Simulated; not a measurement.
# N2DyMo2, PBE: a self-consistent calculation at fixed positions

Program: an electronic-structure code (development build), plane waves with its own PAW datasets. The cell is a known structure type with other elements put in, at an estimated volume. It was generated, and needn't be a real material.

## Input

Lengths are in Å, energies in eV and positions fractional. Keys for the starting density, mixing and convergence are left out.

```yaml
crystal:
  lattice:
    - [0.0, 3.8765324, 0.0]
    - [3.8765324, 0.0, 0.0]
    - [1.9382657, 1.9382657, -4.74719465]
  atoms:
    - { symbol: "N", position: [0.375, 0.375, 0.25] }
    - { symbol: "N", position: [0.625, 0.625, 0.75] }
    - { symbol: Dy, position: [0.0, 0.0, 0.0] }
    - { symbol: Mo, position: [0.75, 0.25, 0.5] }
    - { symbol: Mo, position: [0.25, 0.75, 0.5] }
kpoints:
  mp_grid: { grid: [5, 5, 4], shift: [0.5, 0.5, 0.0] }
magnetization:
  spin_polarized: true
scf:
  occupations: { method: fermi_dirac, width: 0.0164 }
hamiltonian:
  pseudopotentials: { kind: paw }
  xc: pbe
basis:
  ecutwfc: 420
```

## Result

- Free energy: -21284.5001 eV per cell, -4256.9000 eV per atom (its zero depends on the PAW datasets)
- Energy extrapolated to zero smearing: -21284.4973 eV per cell
- Valence electrons: 58
- k-points at the start of the run: 51 (the crystal's symmetry wasn't imposed)
- Spin: collinear
- Total spin moment of the cell: about 4.7 μB

Electrons near each atom are the smooth valence density's integral over a sphere (radii in Å: N 1.02, Dy 1.40, Mo 1.40). The spheres may overlap, only waves up to 11 Å⁻¹ are summed, and the values aren't ionic charges. The spin moments are the program's own, from other spheres that don't overlap.

| Atom | Electrons | Spin moment, μB |
|---|---|---|
| N 1 | 4.67 | 0.02 |
| N 2 | 4.67 | 0.02 |
| Dy 3 | 17.94 | 4.63 |
| Mo 4 | 12.89 | 0.01 |
| Mo 5 | 12.89 | 0.01 |

Long-wave Fourier components of the smooth valence density, as its integral over the cell times exp(-iG·r), in electrons:

| h k l | d, Å | Re | Im |
|---|---|---|---|
| 0 0 1 | 4.747 | -5.51 | 0.00 |
| 0 1 0 | 3.589 | 8.75 | 0.00 |
| 1 0 0 | 3.589 | 8.76 | 0.00 |
| 0 1 1 | 3.589 | 8.76 | 0.00 |
| 1 0 1 | 3.589 | 8.76 | 0.00 |
| 1 -1 0 | 2.741 | 4.03 | 0.00 |
| 1 1 1 | 2.741 | 4.03 | 0.00 |
| 0 1 -1 | 2.452 | 14.4 | 0.00 |
| 1 0 -1 | 2.452 | 14.4 | 0.00 |
| 0 1 2 | 2.452 | 14.4 | 0.00 |
| 1 0 2 | 2.452 | 14.4 | 0.00 |
| 1 1 0 | 2.374 | 22.0 | 0.00 |
| 1 -1 1 | 2.374 | 22.0 | 0.00 |
| 1 -1 -1 | 2.374 | 22.0 | 0.00 |

This state isn't known to be the ground state. An open f shell has many self-consistent states, and a run often ends in a higher one.
